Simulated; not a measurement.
# CsAsF6, r2SCAN: a self-consistent calculation at fixed positions

Program: an electronic-structure code (development build), plane waves with its own PAW datasets. The cell is a known structure type with other elements put in, then strained and with its atoms displaced. It was generated, and needn't be a real material.

## Input

Lengths are in Å, energies in eV and positions fractional. Keys for the starting density, mixing and convergence are left out.

```yaml
crystal:
  lattice:
    - [3.877819, 2.254212, 2.678444]
    - [-3.926645, 2.279975, 2.727171]
    - [-0.002102, -4.470943, 2.650404]
  atoms:
    - { symbol: Cs, position: [0.530231, 0.54005, 0.47739] }
    - { symbol: As, position: [0.976704, 0.991418, 0.974982] }
    - { symbol: F, position: [0.184411, 0.303037, 0.925444] }
    - { symbol: F, position: [0.909965, 0.162422, 0.283108] }
    - { symbol: F, position: [0.268852, 0.937926, 0.217906] }
    - { symbol: F, position: [0.847377, 0.715581, 0.09861] }
    - { symbol: F, position: [0.118461, 0.763822, 0.731262] }
    - { symbol: F, position: [0.714471, 0.062309, 0.801638] }
kpoints:
  mp_grid: { grid: [4, 4, 4], shift: [0.0, 0.5, 0.5] }
magnetization:
  spin_polarized: false
scf:
  occupations: { method: fermi_dirac }
  lower_state_search: "off"
hamiltonian:
  pseudopotentials: { kind: paw }
  xc: r2scan
basis:
  ecutwfc: 500
```

## Result

- Free energy: -15411.0879 eV per cell, -1926.3860 eV per atom (its zero depends on the PAW datasets)
- Energy extrapolated to zero smearing: -15411.0879 eV per cell
- Valence electrons: 66
- k-points at the start of the run: 32
- Spin: not polarised

Electrons near each atom are the smooth valence density's integral over a sphere (radii in Å: Cs 1.40, As 1.40, F 0.96). The spheres may overlap, only waves up to 11 Å⁻¹ are summed, and the values aren't ionic charges.

| Atom | Electrons |
|---|---|
| Cs 1 | 6.69 |
| As 2 | 15.98 |
| F 3 | 6.66 |
| F 4 | 6.73 |
| F 5 | 6.70 |
| F 6 | 6.77 |
| F 7 | 6.67 |
| F 8 | 6.81 |

Long-wave Fourier components of the smooth valence density, as its integral over the cell times exp(-iG·r), in electrons:

| h k l | d, Å | Re | Im |
|---|---|---|---|
| 0 1 0 | 5.232 | 19.0 | 3.30 |
| 1 0 0 | 5.159 | 20.8 | 1.08 |
| 0 0 1 | 5.129 | 18.6 | -0.03 |
| 0 1 -1 | 3.904 | 15.1 | -0.03 |
| 1 -1 0 | 3.902 | 13.8 | 1.78 |
| 1 0 -1 | 3.882 | 17.0 | 0.01 |
| 1 1 0 | 3.481 | 14.6 | 3.60 |
| 0 1 1 | 3.461 | 12.8 | -1.35 |
| 1 0 1 | 3.433 | 17.6 | 0.48 |
| 1 1 -1 | 3.125 | 12.2 | 5.26 |
| 1 -1 -1 | 3.110 | 15.4 | 3.47 |
| 1 -1 1 | 3.101 | 8.59 | -2.29 |
| 1 1 1 | 2.685 | -16.9 | 4.87 |
| 0 2 0 | 2.616 | 2.02 | -2.66 |

This state isn't known to be the ground state.
